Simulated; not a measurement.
# AuY2Si4Al6, PBE: a self-consistent calculation at fixed positions

Program: an electronic-structure code (development build), plane waves with its own PAW datasets. The cell is a known structure type with other elements put in, at an estimated volume. It was generated, and needn't be a real material.

## Input

Lengths are in Å, energies in eV and positions fractional. Keys for the starting density, mixing and convergence are left out.

```yaml
crystal:
  lattice:
    - [4.160635, 0.0, 0.0]
    - [-2.080317, 3.603216, 0.0]
    - [-2.080317, 1.201072, 16.806707]
  atoms:
    - { symbol: Au, position: [0.0, 0.0, 0.0] }
    - { symbol: "Y", position: [0.43407, 0.56593, 0.30231] }
    - { symbol: "Y", position: [0.56593, 0.43407, 0.69769] }
    - { symbol: Si, position: [0.13538, 0.86462, 0.40614] }
    - { symbol: Si, position: [0.86462, 0.13538, 0.59386] }
    - { symbol: Si, position: [0.73343, 0.26657, 0.20019] }
    - { symbol: Si, position: [0.26657, 0.73343, 0.79981] }
    - { symbol: Al, position: [0.81469, 0.18531, 0.44397] }
    - { symbol: Al, position: [0.18531, 0.81469, 0.55603] }
    - { symbol: Al, position: [0.68268, 0.31732, 0.04794] }
    - { symbol: Al, position: [0.31732, 0.68268, 0.95206] }
    - { symbol: Al, position: [0.05126, 0.94874, 0.15378] }
    - { symbol: Al, position: [0.94874, 0.05126, 0.84622] }
kpoints:
  mp_grid: { grid: [5, 5, 1], shift: [0.5, 0.5, 0.0] }
magnetization:
  spin_polarized: false
scf:
  occupations: { method: fermi_dirac }
  lower_state_search: "off"
hamiltonian:
  pseudopotentials: { kind: paw }
  xc: pbe
basis:
  ecutwfc: 420
```

## Result

- Free energy: -26620.0280 eV per cell, -2047.6945 eV per atom (its zero depends on the PAW datasets)
- Energy extrapolated to zero smearing: -26619.9721 eV per cell
- Valence electrons: 75
- k-points at the start of the run: 9
- Spin: not polarised

Electrons near each atom are the smooth valence density's integral over a sphere (radii in Å: Au 1.40, Y 1.40, Si 1.40, Al 1.40). The spheres may overlap, only waves up to 11 Å⁻¹ are summed, and the values aren't ionic charges.

| Atom | Electrons |
|---|---|
| Au 1 | 18.33 |
| Y 2 | 8.89 |
| Y 3 | 8.89 |
| Si 4 | 3.56 |
| Si 5 | 3.56 |
| Si 6 | 3.51 |
| Si 7 | 3.51 |
| Al 8 | 2.22 |
| Al 9 | 2.22 |
| Al 10 | 2.35 |
| Al 11 | 2.35 |
| Al 12 | 2.17 |
| Al 13 | 2.17 |

Long-wave Fourier components of the smooth valence density, as its integral over the cell times exp(-iG·r), in electrons:

| h k l | d, Å | Re | Im |
|---|---|---|---|
| 0 0 1 | 16.807 | 11.1 | 0.00 |
| 0 0 2 | 8.403 | 5.37 | 0.00 |
| 0 0 3 | 5.602 | 24.0 | 0.00 |
| 0 0 4 | 4.202 | 16.1 | 0.00 |
| 0 1 0 | 3.594 | 5.46 | 0.00 |
| 1 0 0 | 3.594 | 5.46 | 0.00 |
| 1 -1 -1 | 3.594 | 5.51 | 0.00 |
| 0 1 1 | 3.567 | 17.0 | 0.00 |
| 1 0 -1 | 3.567 | 17.0 | 0.00 |
| 1 -1 0 | 3.567 | 17.0 | 0.00 |
| 0 1 -1 | 3.464 | 12.0 | 0.00 |
| 1 0 1 | 3.464 | 12.0 | 0.00 |
| 1 -1 -2 | 3.464 | 12.1 | 0.00 |
| 0 1 2 | 3.393 | 15.7 | 0.00 |

This state isn't known to be the ground state.
